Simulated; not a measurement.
# TaBr6Rb2, PBE: a self-consistent calculation at fixed positions

Program: an electronic-structure code (development build), plane waves with its own PAW datasets. The cell is a known structure type with other elements put in, then strained and with its atoms displaced. It was generated, and needn't be a real material.

## Input

Lengths are in Å, energies in eV and positions fractional. Keys for the starting density, mixing and convergence are left out.

```yaml
crystal:
  lattice:
    - [-0.129566, 5.142394, 5.440183]
    - [5.017877, 0.08491, 5.225708]
    - [5.116289, 5.02633, -0.013502]
  atoms:
    - { symbol: Ta, position: [0.996536, 0.006251, 0.996856] }
    - { symbol: Br, position: [0.764302, 0.240482, 0.755846] }
    - { symbol: Br, position: [0.756657, 0.236766, 0.236044] }
    - { symbol: Br, position: [0.242246, 0.763049, 0.240708] }
    - { symbol: Br, position: [0.249629, 0.743336, 0.773233] }
    - { symbol: Br, position: [0.759988, 0.777572, 0.216345] }
    - { symbol: Br, position: [0.241121, 0.242578, 0.758056] }
    - { symbol: Rb, position: [0.756142, 0.752124, 0.748406] }
    - { symbol: Rb, position: [0.243681, 0.248244, 0.249544] }
kpoints:
  mp_grid: { grid: [3, 3, 3], shift: [0.0, 0.0, 0.5] }
magnetization:
  spin_polarized: false
scf:
  occupations: { method: fermi_dirac }
  lower_state_search: "off"
hamiltonian:
  pseudopotentials: { kind: paw }
  xc: pbe
basis:
  ecutwfc: 420
```

## Result

- Free energy: -33177.0435 eV per cell, -3686.3382 eV per atom (its zero depends on the PAW datasets)
- Energy extrapolated to zero smearing: -33176.9480 eV per cell
- Valence electrons: 73
- k-points at the start of the run: 14
- Spin: not polarised

Electrons near each atom are the smooth valence density's integral over a sphere (radii in Å: Ta 1.40, Br 1.40, Rb 1.40). The spheres may overlap, only waves up to 11 Å⁻¹ are summed, and the values aren't ionic charges.

| Atom | Electrons |
|---|---|
| Ta 1 | 11.40 |
| Br 2 | 6.23 |
| Br 3 | 6.22 |
| Br 4 | 6.19 |
| Br 5 | 6.18 |
| Br 6 | 6.19 |
| Br 7 | 6.15 |
| Rb 8 | 7.45 |
| Rb 9 | 7.45 |

Long-wave Fourier components of the smooth valence density, as the integral over the cell of the density times exp(-iG·r), in electrons:

| h k l | d, Å | Re | Im |
|---|---|---|---|
| 1 0 0 | 6.139 | 13.0 | 0.15 |
| 0 0 1 | 5.959 | 13.8 | 0.30 |
| 1 1 1 | 5.943 | 12.1 | 0.02 |
| 0 1 0 | 5.816 | 12.8 | -0.45 |
| 1 1 0 | 5.333 | 7.51 | 0.65 |
| 0 1 1 | 5.128 | 7.30 | -0.43 |
| 1 0 1 | 5.039 | 7.10 | 0.71 |
| 1 0 -1 | 3.779 | 10.8 | 0.30 |
| 2 1 1 | 3.735 | 10.5 | 0.47 |
| 1 2 1 | 3.619 | 10.5 | -0.70 |
| 1 -1 0 | 3.603 | 10.4 | 1.66 |
| 0 1 -1 | 3.594 | 10.5 | 1.38 |
| 1 1 2 | 3.586 | 10.4 | 1.19 |
| 2 1 0 | 3.264 | 5.39 | 0.13 |

This state isn't known to be the ground state.
